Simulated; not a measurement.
# O6Sr2CuTe, r2SCAN: a self-consistent calculation at fixed positions

Program: an electronic-structure code (development build), plane waves with its own PAW datasets. The cell is strained, with displaced atoms. It was generated, and needn't be a real material.

## Input

Lengths are in Å, energies in eV and positions fractional. Keys for the starting density, mixing and convergence are left out.

```yaml
crystal:
  lattice:
    - [0.08537, 5.362715, 0.094778]
    - [5.238785, 0.08537, 0.018355]
    - [2.64777, 2.650165, -3.948399]
  atoms:
    - { symbol: O, position: [0.195983, 0.297177, 0.029881] }
    - { symbol: O, position: [0.294776, 0.792251, 0.966823] }
    - { symbol: O, position: [0.775223, 0.701436, 0.004039] }
    - { symbol: O, position: [0.74476, 0.192313, 0.996619] }
    - { symbol: O, position: [0.290484, 0.286424, 0.447705] }
    - { symbol: O, position: [0.716736, 0.70234, 0.542131] }
    - { symbol: Sr, position: [0.711294, 0.240072, 0.517958] }
    - { symbol: Sr, position: [0.23177, 0.777813, 0.542831] }
    - { symbol: Cu, position: [0.981625, 0.008255, 0.027676], spin: 1.0 }
    - { symbol: Te, position: [0.49049, 0.472146, 0.00791] }
kpoints:
  mp_grid: { grid: [4, 4, 5], shift: [0.0, 0.0, 0.5] }
magnetization:
  spin_polarized: true
scf:
  occupations: { method: fermi_dirac, width: 0.1041 }
hamiltonian:
  pseudopotentials: { kind: paw }
  xc: r2scan
basis:
  ecutwfc: 500
```

## Result

- Free energy: -24149.3236 eV per cell, -2414.9324 eV per atom (its zero depends on the PAW datasets)
- Energy extrapolated to zero smearing: -24149.3213 eV per cell
- Valence electrons: 91
- k-points at the start of the run: 42
- Spin: collinear
- Total spin moment of the cell: about 1.0 μB

Electrons near each atom are the smooth valence density's integral over a sphere (radii in Å: O 0.95, Sr 1.40, Cu 1.40, Te 1.40). The spheres may overlap, only waves up to 11 Å⁻¹ are summed, and the values aren't ionic charges. The spin moments are the program's own, from other spheres that don't overlap.

| Atom | Electrons | Spin moment, μB |
|---|---|---|
| O 1 | 5.96 | 0.05 |
| O 2 | 5.86 | 0.04 |
| O 3 | 5.83 | 0.06 |
| O 4 | 6.01 | 0.05 |
| O 5 | 5.93 | 0.02 |
| O 6 | 5.87 | 0.04 |
| Sr 7 | 8.19 | 0.00 |
| Sr 8 | 8.18 | 0.00 |
| Cu 9 | 20.02 | 0.63 |
| Te 10 | 16.07 | 0.01 |

Long-wave Fourier components of the smooth valence density, as the integral over the cell of the density times exp(-iG·r), in electrons:

| h k l | d, Å | Re | Im |
|---|---|---|---|
| 1 0 0 | 4.529 | 2.13 | 1.58 |
| 0 1 0 | 4.395 | 3.70 | -2.83 |
| 1 0 1 | 4.381 | 6.94 | -1.10 |
| 0 1 1 | 4.370 | -0.17 | -3.60 |
| 0 0 1 | 4.003 | 25.5 | -1.19 |
| 1 1 1 | 3.807 | 24.2 | 1.97 |
| 1 -1 0 | 3.687 | 23.5 | 0.53 |
| 1 1 0 | 2.801 | 22.0 | 2.37 |
| 1 -1 -1 | 2.740 | 19.3 | 12.0 |
| 1 1 2 | 2.718 | 20.3 | -3.14 |
| 1 -1 1 | 2.685 | 21.3 | -0.58 |
| 2 0 1 | 2.679 | 22.2 | 3.06 |
| 0 2 1 | 2.618 | 22.5 | -3.56 |
| 1 0 -1 | 2.424 | 9.35 | 3.55 |

This state isn't known to be the ground state.
